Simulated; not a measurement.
# OsMo3, PBE: a self-consistent calculation at fixed positions

Program: an electronic-structure code (development build), plane waves with its own PAW datasets. The cell is a known structure type with other elements put in, at an estimated volume. It was generated, and needn't be a real material.

## Input

Lengths are in Å, energies in eV and positions fractional. Keys for the starting density, mixing and convergence are left out.

```yaml
crystal:
  lattice:
    - [4.240836, 0.0, 0.0]
    - [0.0, 4.240836, 0.0]
    - [0.0, 0.0, 4.240836]
  atoms:
    - { symbol: Os, position: [0.0, 0.0, 0.0] }
    - { symbol: Mo, position: [0.0, 0.5, 0.5] }
    - { symbol: Mo, position: [0.5, 0.0, 0.5] }
    - { symbol: Mo, position: [0.5, 0.5, 0.0] }
kpoints:
  mp_grid: { grid: [4, 4, 4], shift: [0.5, 0.5, 0.5] }
magnetization:
  spin_polarized: false
scf:
  occupations: { method: fermi_dirac }
  lower_state_search: "off"
hamiltonian:
  pseudopotentials: { kind: paw }
  xc: pbe
basis:
  ecutwfc: 420
```

## Result

- Free energy: -26249.9817 eV per cell, -6562.4954 eV per atom (its zero depends on the PAW datasets)
- Energy extrapolated to zero smearing: -26249.9015 eV per cell
- Valence electrons: 58
- k-points at the start of the run: 4
- Spin: not polarised

Electrons near each atom are the smooth valence density's integral over a sphere (radii in Å: Os 1.40, Mo 1.40). The spheres may overlap, only waves up to 11 Å⁻¹ are summed, and the values aren't ionic charges.

| Atom | Electrons |
|---|---|
| Os 1 | 14.53 |
| Mo 2 | 12.37 |
| Mo 3 | 12.37 |
| Mo 4 | 12.37 |

Long-wave Fourier components of the smooth valence density, as its integral over the cell times exp(-iG·r), in electrons:

| h k l | d, Å | Re | Im |
|---|---|---|---|
| 0 0 1 | 4.241 | 1.73 | 0.00 |
| 0 1 0 | 4.241 | 1.73 | 0.00 |
| 1 0 0 | 4.241 | 1.73 | 0.00 |
| 0 1 1 | 2.999 | 1.39 | 0.00 |
| 0 1 -1 | 2.999 | 1.39 | 0.00 |
| 1 0 1 | 2.999 | 1.39 | 0.00 |
| 1 0 -1 | 2.999 | 1.39 | 0.00 |
| 1 1 0 | 2.999 | 1.39 | 0.00 |
| 1 -1 0 | 2.999 | 1.39 | 0.00 |
| 1 1 1 | 2.448 | 24.8 | 0.00 |
| 1 1 -1 | 2.448 | 24.8 | 0.00 |
| 1 -1 1 | 2.448 | 24.8 | 0.00 |
| 1 -1 -1 | 2.448 | 24.8 | 0.00 |
| 0 0 2 | 2.120 | 19.9 | 0.00 |

This state isn't known to be the ground state.
